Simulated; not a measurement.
# Au8Nb4Cs2, a composed functional: a self-consistent calculation at fixed positions

Program: an electronic-structure code (development build), plane waves with its own PAW datasets. The cell is a known structure type with other elements put in, at an estimated volume. It was generated, and needn't be a real material.

## Input

Lengths are in Å, energies in eV and positions fractional. Keys for the starting density, mixing and convergence are left out.

```yaml
crystal:
  lattice:
    - [-4.31754626, 4.31754626, 4.0432428]
    - [4.31754626, -4.31754626, 4.0432428]
    - [4.31754626, 4.31754626, -4.0432428]
  atoms:
    - { symbol: Au, position: [0.98644, 0.48644, 0.80394] }
    - { symbol: Au, position: [0.48644, 0.6825, 0.5] }
    - { symbol: Au, position: [0.6825, 0.1825, 0.19606] }
    - { symbol: Au, position: [0.1825, 0.98644, 0.5] }
    - { symbol: Au, position: [0.51356, 0.3175, 0.5] }
    - { symbol: Au, position: [0.01356, 0.51356, 0.19606] }
    - { symbol: Au, position: [0.8175, 0.01356, 0.5] }
    - { symbol: Au, position: [0.3175, 0.8175, 0.80394] }
    - { symbol: Nb, position: [0.641, 0.141, 0.782] }
    - { symbol: Nb, position: [0.141, 0.359, 0.5] }
    - { symbol: Nb, position: [0.359, 0.859, 0.218] }
    - { symbol: Nb, position: [0.859, 0.641, 0.5] }
    - { symbol: Cs, position: [0.25, 0.25, 0.0] }
    - { symbol: Cs, position: [0.75, 0.75, 0.0] }
kpoints:
  mp_grid: { grid: [3, 3, 3], shift: [0.0, 0.0, 0.0] }
magnetization:
  spin_polarized: false
scf:
  occupations: { method: methfessel_paxton, width: 0.0659 }
  lower_state_search: "off"
hamiltonian:
  pseudopotentials: { kind: paw }
  xc: { exchange: r2scan, correlation: pbe }
basis:
  ecutwfc: 500
```

## Result

- Free energy: -134912.4056 eV per cell, -9636.6004 eV per atom (its zero depends on the PAW datasets)
- Energy extrapolated to zero smearing: -134912.4060 eV per cell
- Valence electrons: 222
- k-points at the start of the run: 6
- Spin: not polarised

Electrons near each atom are the smooth valence density's integral over a sphere (radii in Å: Au 1.40, Nb 1.40, Cs 1.40). The spheres may overlap, only waves up to 11 Å⁻¹ are summed, and the values aren't ionic charges.

| Atom | Electrons |
|---|---|
| Au 1 | 18.07 |
| Au 2 | 18.07 |
| Au 3 | 18.07 |
| Au 4 | 18.07 |
| Au 5 | 18.07 |
| Au 6 | 18.07 |
| Au 7 | 18.07 |
| Au 8 | 18.07 |
| Nb 9 | 11.18 |
| Nb 10 | 11.18 |
| Nb 11 | 11.18 |
| Nb 12 | 11.18 |
| Cs 13 | 6.78 |
| Cs 14 | 6.78 |

Long-wave Fourier components of the smooth valence density, as its integral over the cell times exp(-iG·r), in electrons:

| h k l | d, Å | Re | Im |
|---|---|---|---|
| 0 0 1 | 6.106 | -48.8 | 0.00 |
| 1 -1 0 | 6.106 | -48.8 | 0.00 |
| 1 -1 1 | 4.317 | -36.8 | 0.00 |
| 1 -1 -1 | 4.317 | -36.8 | 0.00 |
| 1 1 -1 | 4.043 | -31.0 | 0.00 |
| 0 1 1 | 3.485 | -17.5 | 0.00 |
| 0 1 -2 | 3.485 | 17.5 | 0.00 |
| 1 0 1 | 3.485 | 17.5 | 0.00 |
| 1 0 -2 | 3.485 | -17.5 | 0.00 |
| 1 -2 0 | 3.485 | 17.5 | 0.00 |
| 1 -2 1 | 3.485 | -17.5 | 0.00 |
| 2 -1 0 | 3.485 | -17.5 | 0.00 |
| 2 -1 -1 | 3.485 | 17.5 | 0.00 |
| 0 2 -1 | 3.371 | -2.95 | 0.00 |

This state isn't known to be the ground state.
